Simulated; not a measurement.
# Pd4As8, a composed functional: a self-consistent calculation at fixed positions

Program: an electronic-structure code (development build), plane waves with its own PAW datasets. The cell is strained, with displaced atoms. It was generated, and needn't be a real material.

## Input

Lengths are in Å, energies in eV and positions fractional. Keys for the starting density, mixing and convergence are left out.

```yaml
crystal:
  lattice:
    - [6.204701, 0.035206, 0.020299]
    - [0.035206, 5.868184, 0.100434]
    - [0.020299, 0.100434, 6.016774]
  atoms:
    - { symbol: Pd, position: [0.999106, 0.013736, 0.999439] }
    - { symbol: Pd, position: [0.493005, 0.013602, 0.500223] }
    - { symbol: Pd, position: [0.497364, 0.510514, 0.002484] }
    - { symbol: Pd, position: [0.998461, 0.507195, 0.494531] }
    - { symbol: As, position: [0.379724, 0.385781, 0.373122] }
    - { symbol: As, position: [0.147487, 0.597635, 0.881452] }
    - { symbol: As, position: [0.891177, 0.100085, 0.593396] }
    - { symbol: As, position: [0.599037, 0.883177, 0.107301] }
    - { symbol: As, position: [0.614945, 0.630957, 0.643472] }
    - { symbol: As, position: [0.896814, 0.386225, 0.1044] }
    - { symbol: As, position: [0.152345, 0.871563, 0.329578] }
    - { symbol: As, position: [0.350473, 0.141759, 0.858017] }
kpoints:
  mp_grid: { grid: [3, 3, 3], shift: [0.0, 0.0, 0.0] }
magnetization:
  spin_polarized: false
scf:
  occupations: { method: fermi_dirac, width: 0.0205 }
  lower_state_search: "off"
hamiltonian:
  pseudopotentials: { kind: paw }
  xc: { exchange: { b88: 0.86, pbe: 0.14 }, correlation: pbesol }
basis:
  ecutwfc: 420
```

## Result

- Free energy: -66960.7715 eV per cell, -5580.0643 eV per atom (its zero depends on the PAW datasets)
- Energy extrapolated to zero smearing: -66960.7665 eV per cell
- Valence electrons: 192
- k-points at the start of the run: 14
- Spin: not polarised

Electrons near each atom are the smooth valence density's integral over a sphere (radii in Å: Pd 1.40, As 1.40). The spheres may overlap, only waves up to 11 Å⁻¹ are summed, and the values aren't ionic charges.

| Atom | Electrons |
|---|---|
| Pd 1 | 17.62 |
| Pd 2 | 17.60 |
| Pd 3 | 17.77 |
| Pd 4 | 17.44 |
| As 5 | 14.16 |
| As 6 | 14.22 |
| As 7 | 13.98 |
| As 8 | 14.07 |
| As 9 | 14.12 |
| As 10 | 14.18 |
| As 11 | 14.18 |
| As 12 | 14.14 |

Long-wave Fourier components of the smooth valence density, as the integral over the cell of the density times exp(-iG·r), in electrons:

| h k l | d, Å | Re | Im |
|---|---|---|---|
| 1 0 0 | 6.204 | -1.73 | -9.15 |
| 0 0 1 | 6.014 | 4.01 | -1.16 |
| 0 1 0 | 5.865 | -1.84 | -0.67 |
| 1 0 1 | 4.332 | -0.62 | -4.75 |
| 1 0 -1 | 4.305 | 3.54 | -0.03 |
| 1 1 0 | 4.287 | -1.48 | -3.64 |
| 0 1 1 | 4.272 | -1.52 | -0.55 |
| 1 -1 0 | 4.238 | 1.82 | 5.95 |
| 0 1 -1 | 4.130 | -5.06 | 3.15 |
| 1 1 1 | 3.540 | 19.4 | -9.32 |
| 1 -1 -1 | 3.497 | 22.1 | -2.83 |
| 1 1 -1 | 3.444 | 18.4 | -0.65 |
| 1 -1 1 | 3.432 | 16.3 | 12.3 |
| 2 0 0 | 3.102 | 48.3 | 2.31 |

This state isn't known to be the ground state.
